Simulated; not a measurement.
# P2ZrH2O6, BLYP: a self-consistent calculation at fixed positions

Program: an electronic-structure code (development build), plane waves with its own PAW datasets. The cell is disordered. It was generated, and needn't be a real material.

## Input

Lengths are in Å, energies in eV and positions fractional. Keys for the starting density, mixing and convergence are left out.

```yaml
crystal:
  lattice:
    - [4.642295, 0.535176, -0.191978]
    - [0.510015, 5.942995, 0.378365]
    - [0.35028, -0.857209, 5.272638]
  atoms:
    - { symbol: P, position: [0.858154, 0.05315, 0.61239] }
    - { symbol: P, position: [0.319841, 0.617106, 0.864279] }
    - { symbol: Zr, position: [0.36742, 0.127753, 0.083234] }
    - { symbol: H, position: [0.794272, 0.37196, 0.375346] }
    - { symbol: H, position: [0.499356, 0.492251, 0.501404] }
    - { symbol: O, position: [0.174066, 0.321076, 0.588541] }
    - { symbol: O, position: [0.807257, 0.372154, 0.924802] }
    - { symbol: O, position: [0.801667, 0.720364, 0.92078] }
    - { symbol: O, position: [0.082547, 0.783009, 0.271286] }
    - { symbol: O, position: [0.47622, 0.808322, 0.466737] }
    - { symbol: O, position: [0.888842, 0.626825, 0.540083] }
kpoints:
  mp_grid: { grid: [4, 3, 4], shift: [0.5, 0.0, 0.5] }
magnetization:
  spin_polarized: false
scf:
  occupations: { method: fermi_dirac }
hamiltonian:
  pseudopotentials: { kind: paw }
  xc: blyp
basis:
  ecutwfc: 420
```

## Result

- Free energy: -9139.5774 eV per cell, -830.8707 eV per atom (its zero depends on the PAW datasets)
- Energy extrapolated to zero smearing: -9139.4553 eV per cell
- Valence electrons: 60
- k-points at the start of the run: 24
- Spin: not polarised

Electrons near each atom are the smooth valence density's integral over a sphere (radii in Å: P 1.39, Zr 1.40, H 0.66, O 0.95). The spheres may overlap, only waves up to 11 Å⁻¹ are summed, and the values aren't ionic charges.

| Atom | Electrons |
|---|---|
| P 1 | 3.73 |
| P 2 | 3.74 |
| Zr 3 | 9.41 |
| H 4 | 0.45 |
| H 5 | 0.45 |
| O 6 | 5.34 |
| O 7 | 5.33 |
| O 8 | 5.29 |
| O 9 | 5.27 |
| O 10 | 5.27 |
| O 11 | 5.21 |

Long-wave Fourier components of the smooth valence density, as its integral over the cell times exp(-iG·r), in electrons:

| h k l | d, Å | Re | Im |
|---|---|---|---|
| 0 1 0 | 5.835 | -2.24 | 4.87 |
| 0 0 1 | 5.329 | -0.30 | 2.52 |
| 1 0 0 | 4.585 | 3.81 | -0.47 |
| 0 1 -1 | 4.134 | -1.16 | 1.35 |
| 1 1 0 | 4.010 | -12.3 | -3.17 |
| 0 1 1 | 3.762 | 4.81 | -13.2 |
| 1 0 1 | 3.519 | -10.2 | 5.12 |
| 1 0 -1 | 3.434 | 3.40 | -0.23 |
| 1 -1 0 | 3.303 | -0.96 | -8.34 |
| 1 1 -1 | 3.273 | -2.04 | 2.73 |
| 1 1 1 | 3.140 | 2.76 | -2.07 |
| 0 2 0 | 2.917 | -12.4 | -0.69 |
| 1 -1 1 | 2.901 | -7.58 | -6.78 |
| 1 -1 -1 | 2.722 | 6.24 | -12.3 |

This state isn't known to be the ground state.
